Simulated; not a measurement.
# Tm2Pt6, a composed functional +U: a self-consistent calculation at fixed positions

Program: an electronic-structure code (development build), plane waves with its own PAW datasets. The cell is a slab in vacuum. It was generated, and needn't be a real material.

## Input

Lengths are in Å, energies in eV and positions fractional. Keys for the starting density, mixing and convergence are left out.

```yaml
crystal:
  lattice:
    - [4.036377, 0.0, 0.0]
    - [0.041237, -3.985462, 0.0]
    - [0.0, 0.0, 17.134929]
  atoms:
    - { symbol: Tm, position: [0.005644, 0.960471, 0.179801] }
    - { symbol: Tm, position: [0.981467, 0.942169, 0.409325] }
    - { symbol: Pt, position: [0.502627, 0.986511, 0.060507] }
    - { symbol: Pt, position: [0.489379, 0.940772, 0.286264] }
    - { symbol: Pt, position: [0.002577, 0.459423, 0.053974] }
    - { symbol: Pt, position: [0.001159, 0.465127, 0.283993] }
    - { symbol: Pt, position: [0.494546, 0.490796, 0.174083] }
    - { symbol: Pt, position: [0.478715, 0.470357, 0.405494] }
kpoints:
  mp_grid: { grid: [5, 5, 1], shift: [0.0, 0.0, 0.0] }
magnetization:
  spin_polarized: false
scf:
  occupations: { method: fermi_dirac }
hamiltonian:
  pseudopotentials: { kind: paw }
  xc: { exchange: rpbe, correlation: pbe }
  hubbard:
    projectors: all-electron-ortho-atomic
    sites: [{ species: Tm, l: f, u_eff: 2.18 }]
basis:
  ecutwfc: 420
```

## Result

- Free energy: -101066.9648 eV per cell, -12633.3706 eV per atom (its zero depends on the PAW datasets)
- Energy extrapolated to zero smearing: -101066.7277 eV per cell
- Valence electrons: 154
- k-points at the start of the run: 13
- Spin: not polarised

Electrons near each atom are the smooth valence density's integral over a sphere (radii in Å: Tm 1.40, Pt 1.40). The spheres may overlap, only waves up to 11 Å⁻¹ are summed, and the values aren't ionic charges.

| Atom | Electrons |
|---|---|
| Tm 1 | 21.34 |
| Tm 2 | 21.01 |
| Pt 3 | 16.86 |
| Pt 4 | 17.18 |
| Pt 5 | 16.81 |
| Pt 6 | 17.18 |
| Pt 7 | 17.13 |
| Pt 8 | 17.00 |

Eigenvalues of the Hubbard occupation matrices (for one spin):

- Tm 1 4f: 0.29 0.98 0.99 0.99 0.99 1.00 1.00
- Tm 2 4f: 0.38 0.98 0.99 0.99 0.99 0.99 0.99

Long-wave Fourier components of the smooth valence density, as its integral over the cell times exp(-iG·r), in electrons:

| h k l | d, Å | Re | Im |
|---|---|---|---|
| 0 0 1 | 17.135 | 9.47 | -105 |
| 0 0 2 | 8.568 | -13.3 | -2.90 |
| 0 0 3 | 5.712 | 4.75 | -31.0 |
| 0 0 4 | 4.284 | -9.24 | 6.33 |
| 1 0 0 | 4.036 | 9.42 | -1.81 |
| 0 1 0 | 3.986 | 7.69 | 7.36 |
| 1 0 1 | 3.929 | -3.82 | -6.95 |
| 1 0 -1 | 3.929 | -0.23 | 5.88 |
| 0 1 1 | 3.882 | 4.88 | -10.2 |
| 0 1 -1 | 3.882 | -8.29 | 1.52 |
| 1 0 2 | 3.651 | -1.55 | 3.03 |
| 1 0 -2 | 3.651 | -0.19 | 0.31 |
| 0 1 2 | 3.614 | -4.06 | -4.40 |
| 0 1 -2 | 3.614 | 1.72 | -3.48 |

This state isn't known to be the ground state.
